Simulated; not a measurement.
# Rh4B8, r2SCAN: a self-consistent calculation at fixed positions

Program: an electronic-structure code (development build), plane waves with its own PAW datasets. The cell is a known structure type with other elements put in, then strained and with its atoms displaced. It was generated, and needn't be a real material.

## Input

Lengths are in Å, energies in eV and positions fractional. Keys for the starting density, mixing and convergence are left out.

```yaml
crystal:
  lattice:
    - [4.506479, 0.025697, -0.053357]
    - [0.025697, 4.635841, 0.050689]
    - [-0.053357, 0.050689, 4.466087]
  atoms:
    - { symbol: Rh, position: [0.003571, 0.989476, 0.997992] }
    - { symbol: Rh, position: [0.501677, 0.005235, 0.500582] }
    - { symbol: Rh, position: [0.496997, 0.494984, 0.993999] }
    - { symbol: Rh, position: [0.001, 0.499097, 0.510248] }
    - { symbol: B, position: [0.391324, 0.386371, 0.388388] }
    - { symbol: B, position: [0.119358, 0.615681, 0.891891] }
    - { symbol: B, position: [0.888218, 0.12128, 0.614722] }
    - { symbol: B, position: [0.611098, 0.893719, 0.105555] }
    - { symbol: B, position: [0.6148, 0.610641, 0.618325] }
    - { symbol: B, position: [0.906364, 0.385644, 0.113274] }
    - { symbol: B, position: [0.119184, 0.87924, 0.387331] }
    - { symbol: B, position: [0.385926, 0.114363, 0.882803] }
kpoints:
  mp_grid: { grid: [4, 4, 4], shift: [0.0, 0.0, 0.5] }
magnetization:
  spin_polarized: false
scf:
  occupations: { method: fermi_dirac }
  lower_state_search: "off"
hamiltonian:
  pseudopotentials: { kind: paw }
  xc: r2scan
basis:
  ecutwfc: 500
```

## Result

- Free energy: -26888.3766 eV per cell, -2240.6980 eV per atom (its zero depends on the PAW datasets)
- Energy extrapolated to zero smearing: -26888.2720 eV per cell
- Valence electrons: 92
- k-points at the start of the run: 32
- Spin: not polarised

Electrons near each atom are the smooth valence density's integral over a sphere (radii in Å: Rh 1.40, B 1.15). The spheres may overlap, only waves up to 11 Å⁻¹ are summed, and the values aren't ionic charges.

| Atom | Electrons |
|---|---|
| Rh 1 | 18.01 |
| Rh 2 | 17.97 |
| Rh 3 | 17.96 |
| Rh 4 | 18.00 |
| B 5 | 3.77 |
| B 6 | 4.06 |
| B 7 | 3.83 |
| B 8 | 3.66 |
| B 9 | 3.83 |
| B 10 | 3.61 |
| B 11 | 3.77 |
| B 12 | 3.86 |

Long-wave Fourier components of the smooth valence density, as its integral over the cell times exp(-iG·r), in electrons:

| h k l | d, Å | Re | Im |
|---|---|---|---|
| 0 1 0 | 4.635 | -0.12 | -0.16 |
| 1 0 0 | 4.505 | 0.01 | -0.83 |
| 0 0 1 | 4.464 | 0.15 | 1.77 |
| 0 1 1 | 3.252 | 0.14 | -0.04 |
| 1 1 0 | 3.249 | -0.09 | 1.61 |
| 1 -1 0 | 3.212 | -0.33 | -1.15 |
| 1 0 -1 | 3.210 | 0.24 | -0.89 |
| 0 1 -1 | 3.180 | 0.07 | 1.85 |
| 1 0 1 | 3.134 | 0.00 | -0.39 |
| 1 -1 -1 | 2.649 | 34.3 | -0.56 |
| 1 1 -1 | 2.629 | 33.9 | 0.72 |
| 1 1 1 | 2.625 | 34.0 | 0.50 |
| 1 -1 1 | 2.568 | 33.3 | -0.67 |
| 0 2 0 | 2.317 | 33.9 | 1.05 |

This state isn't known to be the ground state.
